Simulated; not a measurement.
# B4Er2C4, PBE: a self-consistent calculation at fixed positions

Program: an electronic-structure code (development build), plane waves with its own PAW datasets. The cell is strained, with displaced atoms. It was generated, and needn't be a real material.

## Input

Lengths are in Å, energies in eV and positions fractional. Keys for the starting density, mixing and convergence are left out.

```yaml
crystal:
  lattice:
    - [5.196647, -0.11837, -0.060963]
    - [-0.11837, 5.358461, 0.019711]
    - [-0.040085, 0.01296, 3.451218]
  atoms:
    - { symbol: B, position: [0.354341, 0.829514, 0.496891] }
    - { symbol: B, position: [0.146679, 0.349983, 0.49296] }
    - { symbol: B, position: [0.650792, 0.133094, 0.518035] }
    - { symbol: B, position: [0.859557, 0.653781, 0.507743] }
    - { symbol: Er, position: [0.012626, 0.018722, 0.00532] }
    - { symbol: Er, position: [0.498021, 0.454683, 0.978859] }
    - { symbol: C, position: [0.179561, 0.659685, 0.499065] }
    - { symbol: C, position: [0.379922, 0.161463, 0.521251] }
    - { symbol: C, position: [0.86448, 0.300929, 0.497489] }
    - { symbol: C, position: [0.671006, 0.837894, 0.515308] }
kpoints:
  mp_grid: { grid: [4, 4, 5], shift: [0.5, 0.0, 0.5] }
magnetization:
  spin_polarized: false
scf:
  occupations: { method: fermi_dirac }
  lower_state_search: "off"
hamiltonian:
  pseudopotentials: { kind: paw }
  xc: pbe
basis:
  ecutwfc: 420
```

## Result

- Free energy: -25800.1488 eV per cell, -2580.0149 eV per atom (its zero depends on the PAW datasets)
- Energy extrapolated to zero smearing: -25799.6447 eV per cell
- Valence electrons: 72
- k-points at the start of the run: 40
- Spin: not polarised

Electrons near each atom are the smooth valence density's integral over a sphere (radii in Å: B 1.15, Er 1.40, C 1.06). The spheres may overlap, only waves up to 11 Å⁻¹ are summed, and the values aren't ionic charges.

| Atom | Electrons |
|---|---|
| B 1 | 4.14 |
| B 2 | 3.89 |
| B 3 | 4.48 |
| B 4 | 3.61 |
| Er 5 | 20.26 |
| Er 6 | 20.27 |
| C 7 | 4.56 |
| C 8 | 4.38 |
| C 9 | 4.45 |
| C 10 | 4.39 |

Long-wave Fourier components of the smooth valence density, as its integral over the cell times exp(-iG·r), in electrons:

| h k l | d, Å | Re | Im |
|---|---|---|---|
| 0 1 0 | 5.354 | 1.31 | -7.55 |
| 1 0 0 | 5.192 | -0.36 | -1.59 |
| 1 -1 0 | 3.813 | 26.4 | -2.13 |
| 1 1 0 | 3.647 | 26.5 | 2.71 |
| 0 0 1 | 3.450 | 13.8 | 2.34 |
| 0 1 1 | 2.909 | 0.69 | -7.54 |
| 1 0 -1 | 2.905 | 0.53 | 1.43 |
| 0 1 -1 | 2.892 | -0.46 | -3.72 |
| 1 0 1 | 2.844 | 0.09 | -4.15 |
| 0 2 0 | 2.677 | 18.0 | 3.24 |
| 2 0 0 | 2.596 | 22.1 | -0.94 |
| 1 -1 -1 | 2.587 | 29.0 | -5.47 |
| 1 -1 1 | 2.531 | 29.8 | -2.75 |
| 1 1 -1 | 2.521 | 28.6 | -0.30 |

This state isn't known to be the ground state.
